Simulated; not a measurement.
# Pr4Sn2Se10, a composed functional: a self-consistent calculation at fixed positions

Program: an electronic-structure code (development build), plane waves with its own PAW datasets. The cell is a known structure type with other elements put in, at an estimated volume. It was generated, and needn't be a real material.

## Input

Lengths are in Å, energies in eV and positions fractional. Keys for the starting density, mixing and convergence are left out.

```yaml
crystal:
  lattice:
    - [8.118804, 0.0, 0.0]
    - [0.0, 11.643753, 0.0]
    - [0.0, 0.0, 4.097247]
  atoms:
    - { symbol: Pr, position: [0.4336, 0.16937, 0.5] }
    - { symbol: Pr, position: [0.5664, 0.83063, 0.5] }
    - { symbol: Pr, position: [0.9336, 0.33063, 0.5] }
    - { symbol: Pr, position: [0.0664, 0.66937, 0.5] }
    - { symbol: Sn, position: [0.0, 0.0, 0.0] }
    - { symbol: Sn, position: [0.5, 0.5, 0.0] }
    - { symbol: Se, position: [0.81432, 0.07439, 0.5] }
    - { symbol: Se, position: [0.18568, 0.92561, 0.5] }
    - { symbol: Se, position: [0.31432, 0.42561, 0.5] }
    - { symbol: Se, position: [0.68568, 0.57439, 0.5] }
    - { symbol: Se, position: [0.15009, 0.2012, 0.0] }
    - { symbol: Se, position: [0.84991, 0.7988, 0.0] }
    - { symbol: Se, position: [0.65009, 0.2988, 0.0] }
    - { symbol: Se, position: [0.34991, 0.7012, 0.0] }
    - { symbol: Se, position: [0.5, 0.0, 0.0] }
    - { symbol: Se, position: [0.0, 0.5, 0.0] }
kpoints:
  mp_grid: { grid: [3, 2, 5], shift: [0.0, 0.0, 0.0] }
magnetization:
  spin_polarized: false
scf:
  occupations: { method: fermi_dirac, width: 0.0189 }
  lower_state_search: "off"
hamiltonian:
  pseudopotentials: { kind: paw }
  xc: { exchange: rpw86, correlation: none }
basis:
  ecutwfc: 420
```

## Result

- Free energy: -94201.5170 eV per cell, -5887.5948 eV per atom (its zero depends on the PAW datasets)
- Energy extrapolated to zero smearing: -94201.4654 eV per cell
- Valence electrons: 240
- k-points at the start of the run: 12
- Spin: not polarised

Electrons near each atom are the smooth valence density's integral over a sphere (radii in Å: Pr 1.40, Sn 1.40, Se 1.40). The spheres may overlap, only waves up to 11 Å⁻¹ are summed, and the values aren't ionic charges.

| Atom | Electrons |
|---|---|
| Pr 1 | 10.37 |
| Pr 2 | 10.37 |
| Pr 3 | 10.37 |
| Pr 4 | 10.37 |
| Sn 5 | 12.33 |
| Sn 6 | 12.33 |
| Se 7 | 15.11 |
| Se 8 | 15.11 |
| Se 9 | 15.11 |
| Se 10 | 15.11 |
| Se 11 | 15.17 |
| Se 12 | 15.17 |
| Se 13 | 15.17 |
| Se 14 | 15.17 |
| Se 15 | 15.22 |
| Se 16 | 15.22 |

Long-wave Fourier components of the smooth valence density, as its integral over the cell times exp(-iG·r), in electrons:

| h k l | d, Å | Re | Im |
|---|---|---|---|
| 1 1 0 | 6.660 | 7.23 | 0.00 |
| 1 -1 0 | 6.660 | 7.23 | 0.00 |
| 0 2 0 | 5.822 | 18.2 | 0.00 |
| 1 2 0 | 4.731 | 2.74 | 0.00 |
| 1 -2 0 | 4.731 | -2.74 | 0.00 |
| 0 0 1 | 4.097 | 14.5 | 0.00 |
| 2 0 0 | 4.059 | 15.4 | 0.00 |
| 2 1 0 | 3.833 | -9.89 | 0.00 |
| 2 -1 0 | 3.833 | 9.89 | 0.00 |
| 1 3 0 | 3.502 | -0.36 | 0.00 |
| 1 -3 0 | 3.502 | -0.36 | 0.00 |
| 1 1 1 | 3.490 | -2.18 | 0.00 |
| 1 1 -1 | 3.490 | -2.18 | 0.00 |
| 1 -1 1 | 3.490 | -2.18 | 0.00 |

This state isn't known to be the ground state.
